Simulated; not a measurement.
# Ni3TmMg2, PBE: a self-consistent calculation at fixed positions

Program: an electronic-structure code (development build), plane waves with its own PAW datasets. The cell is a known structure type with other elements put in, then strained and with its atoms displaced. It was generated, and needn't be a real material.

## Input

Lengths are in Å, energies in eV and positions fractional. Keys for the starting density, mixing and convergence are left out.

```yaml
crystal:
  lattice:
    - [2.866751, 5.007219, 0.08068]
    - [-2.847164, 4.995911, 0.047074]
    - [0.018535, 0.040682, 3.110176]
  atoms:
    - { symbol: Ni, position: [0.518459, 0.491488, 0.522714] }
    - { symbol: Ni, position: [0.494135, 0.001544, 0.488535] }
    - { symbol: Ni, position: [0.00636, 0.488587, 0.45846] }
    - { symbol: Tm, position: [0.97842, 0.007613, 0.999035] }
    - { symbol: Mg, position: [0.337534, 0.324032, 0.004853] }
    - { symbol: Mg, position: [0.665091, 0.671955, 0.008921] }
kpoints:
  mp_grid: { grid: [4, 4, 6], shift: [0.0, 0.5, 0.5] }
magnetization:
  spin_polarized: false
scf:
  occupations: { method: fermi_dirac }
  lower_state_search: "off"
hamiltonian:
  pseudopotentials: { kind: paw }
  xc: pbe
basis:
  ecutwfc: 420
```

## Result

- Free energy: -34276.0065 eV per cell, -5712.6677 eV per atom (its zero depends on the PAW datasets)
- Energy extrapolated to zero smearing: -34275.7750 eV per cell
- Valence electrons: 97
- k-points at the start of the run: 48
- Spin: not polarised

Electrons near each atom are the smooth valence density's integral over a sphere (radii in Å: Ni 1.38, Tm 1.40, Mg 1.40). The spheres may overlap, only waves up to 11 Å⁻¹ are summed, and the values aren't ionic charges.

| Atom | Electrons |
|---|---|
| Ni 1 | 17.72 |
| Ni 2 | 17.80 |
| Ni 3 | 17.76 |
| Tm 4 | 20.87 |
| Mg 5 | 9.98 |
| Mg 6 | 9.94 |

Long-wave Fourier components of the smooth valence density, as its integral over the cell times exp(-iG·r), in electrons:

| h k l | d, Å | Re | Im |
|---|---|---|---|
| 1 1 0 | 5.000 | -5.75 | -0.29 |
| 1 0 0 | 4.969 | -5.59 | 3.35 |
| 0 1 0 | 4.953 | -4.51 | -3.22 |
| 0 0 1 | 3.109 | -10.4 | -3.17 |
| 2 1 0 | 2.884 | 15.8 | 6.70 |
| 1 2 0 | 2.875 | 15.8 | 2.12 |
| 1 -1 0 | 2.857 | 15.5 | 1.12 |
| 1 1 1 | 2.671 | 19.9 | 9.27 |
| 1 0 1 | 2.663 | 20.4 | -2.29 |
| 0 1 1 | 2.636 | 20.6 | 1.81 |
| 0 1 -1 | 2.630 | 20.5 | -0.01 |
| 1 1 -1 | 2.610 | 20.0 | -3.64 |
| 1 0 -1 | 2.609 | 20.6 | 5.27 |
| 2 2 0 | 2.500 | 44.7 | 2.29 |

This state isn't known to be the ground state.
